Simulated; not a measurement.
# Ir3Hf, a composed functional: a self-consistent calculation at fixed positions

Program: an electronic-structure code (development build), plane waves with its own PAW datasets. The cell matches entry 1537853 of the Crystallography Open Database, at 0.999 times its volume per atom.

## Input

Lengths are in Å, energies in eV and positions fractional. Keys for the starting density, mixing and convergence are left out.

```yaml
crystal:
  lattice:
    - [3.934204, 0.0, 0.0]
    - [0.0, 3.934204, 0.0]
    - [0.0, 0.0, 3.934204]
  atoms:
    - { symbol: Ir, position: [0.0, 0.5, 0.5] }
    - { symbol: Ir, position: [0.5, 0.0, 0.5] }
    - { symbol: Ir, position: [0.5, 0.5, 0.0] }
    - { symbol: Hf, position: [0.0, 0.0, 0.0] }
kpoints:
  mp_grid: { grid: [5, 5, 5], shift: [0.0, 0.0, 0.0] }
magnetization:
  spin_polarized: false
scf:
  occupations: { method: gaussian, width: 0.1212 }
  lower_state_search: "off"
hamiltonian:
  pseudopotentials: { kind: paw }
  xc: { exchange: rpbe, correlation: pbe }
basis:
  ecutwfc: 420
```

## Result

- Free energy: -51583.0304 eV per cell, -12895.7576 eV per atom (its zero depends on the PAW datasets)
- Energy extrapolated to zero smearing: -51583.0211 eV per cell
- Valence electrons: 77
- k-points at the start of the run: 10
- Spin: not polarised

Electrons near each atom are the smooth valence density's integral over a sphere (radii in Å: Ir 1.40, Hf 1.40). The spheres may overlap, only waves up to 11 Å⁻¹ are summed, and the values aren't ionic charges.

| Atom | Electrons |
|---|---|
| Ir 1 | 16.18 |
| Ir 2 | 16.18 |
| Ir 3 | 16.18 |
| Hf 4 | 24.35 |

Long-wave Fourier components of the smooth valence density, as its integral over the cell times exp(-iG·r), in electrons:

| h k l | d, Å | Re | Im |
|---|---|---|---|
| 0 0 1 | 3.934 | 7.91 | 0.00 |
| 0 1 0 | 3.934 | 7.91 | 0.00 |
| 1 0 0 | 3.934 | 7.91 | 0.00 |
| 0 1 1 | 2.782 | 7.31 | 0.00 |
| 0 1 -1 | 2.782 | 7.31 | 0.00 |
| 1 0 1 | 2.782 | 7.31 | 0.00 |
| 1 0 -1 | 2.782 | 7.31 | 0.00 |
| 1 1 0 | 2.782 | 7.31 | 0.00 |
| 1 -1 0 | 2.782 | 7.31 | 0.00 |
| 1 1 1 | 2.271 | 34.9 | 0.00 |
| 1 1 -1 | 2.271 | 34.9 | 0.00 |
| 1 -1 1 | 2.271 | 34.9 | 0.00 |
| 1 -1 -1 | 2.271 | 34.9 | 0.00 |
| 0 0 2 | 1.967 | 28.3 | 0.00 |

This state isn't known to be the ground state.
